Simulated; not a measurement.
# Zr2Se2Ge2, r2SCAN with spin-orbit coupling: a self-consistent calculation at fixed positions

Program: an electronic-structure code (development build), plane waves with its own PAW datasets. The cell is a known structure type with other elements put in, at an estimated volume. It was generated, and needn't be a real material.

## Input

Lengths are in Å, energies in eV and positions fractional. Keys for the starting density, mixing and convergence are left out.

```yaml
crystal:
  lattice:
    - [0.0, 3.760973, 0.0]
    - [3.760973, 0.0, 0.0]
    - [1.880486, 1.880486, -8.114837]
  atoms:
    - { symbol: Zr, position: [0.1344, 0.1344, 0.7312] }
    - { symbol: Zr, position: [0.8656, 0.8656, 0.2688] }
    - { symbol: Se, position: [0.3135, 0.3135, 0.373] }
    - { symbol: Se, position: [0.6865, 0.6865, 0.627] }
    - { symbol: Ge, position: [0.5, 0.0, 0.0] }
    - { symbol: Ge, position: [0.0, 0.5, 0.0] }
kpoints:
  mp_grid: { grid: [5, 5, 3], shift: [0.0, 0.0, 0.0] }
magnetization:
  noncollinear: true
  spin_orbit: true
scf:
  occupations: { method: gaussian, width: 0.0201 }
hamiltonian:
  pseudopotentials: { kind: paw_fr }
  xc: r2scan
basis:
  ecutwfc: 500
```

## Result

- Free energy: -27936.5628 eV per cell, -4656.0938 eV per atom (its zero depends on the PAW datasets)
- Energy extrapolated to zero smearing: -27936.5627 eV per cell
- Valence electrons: 84
- k-points at the start of the run: 24
- Spin: spinor wavefunctions, with every site's spin moment under 0.01 μB

Electrons near each atom are the smooth valence density's integral over a sphere (radii in Å: Zr 1.40, Se 1.40, Ge 1.40). The spheres may overlap, only waves up to 11 Å⁻¹ are summed, and the values aren't ionic charges.

| Atom | Electrons |
|---|---|
| Zr 1 | 9.92 |
| Zr 2 | 9.92 |
| Se 3 | 15.23 |
| Se 4 | 15.23 |
| Ge 5 | 13.18 |
| Ge 6 | 13.18 |

Long-wave Fourier components of the smooth valence density, as its integral over the cell times exp(-iG·r), in electrons:

| h k l | d, Å | Re | Im |
|---|---|---|---|
| 0 0 1 | 8.115 | 2.82 | 0.00 |
| 0 0 2 | 4.057 | 6.56 | 0.00 |
| 0 1 0 | 3.664 | 0.04 | 0.00 |
| 0 1 1 | 3.664 | 0.04 | 0.00 |
| 1 0 0 | 3.664 | 0.04 | 0.00 |
| 1 0 1 | 3.664 | 0.04 | 0.00 |
| 0 1 -1 | 3.088 | 10.9 | 0.00 |
| 1 0 -1 | 3.088 | 10.9 | 0.00 |
| 0 1 2 | 3.088 | 10.8 | 0.00 |
| 1 0 2 | 3.088 | 10.8 | 0.00 |
| 0 0 3 | 2.705 | 36.4 | 0.00 |
| 1 1 1 | 2.659 | 12.0 | 0.00 |
| 1 -1 0 | 2.659 | 12.0 | 0.00 |
| 1 1 0 | 2.527 | -32.0 | 0.00 |

This state isn't known to be the ground state.
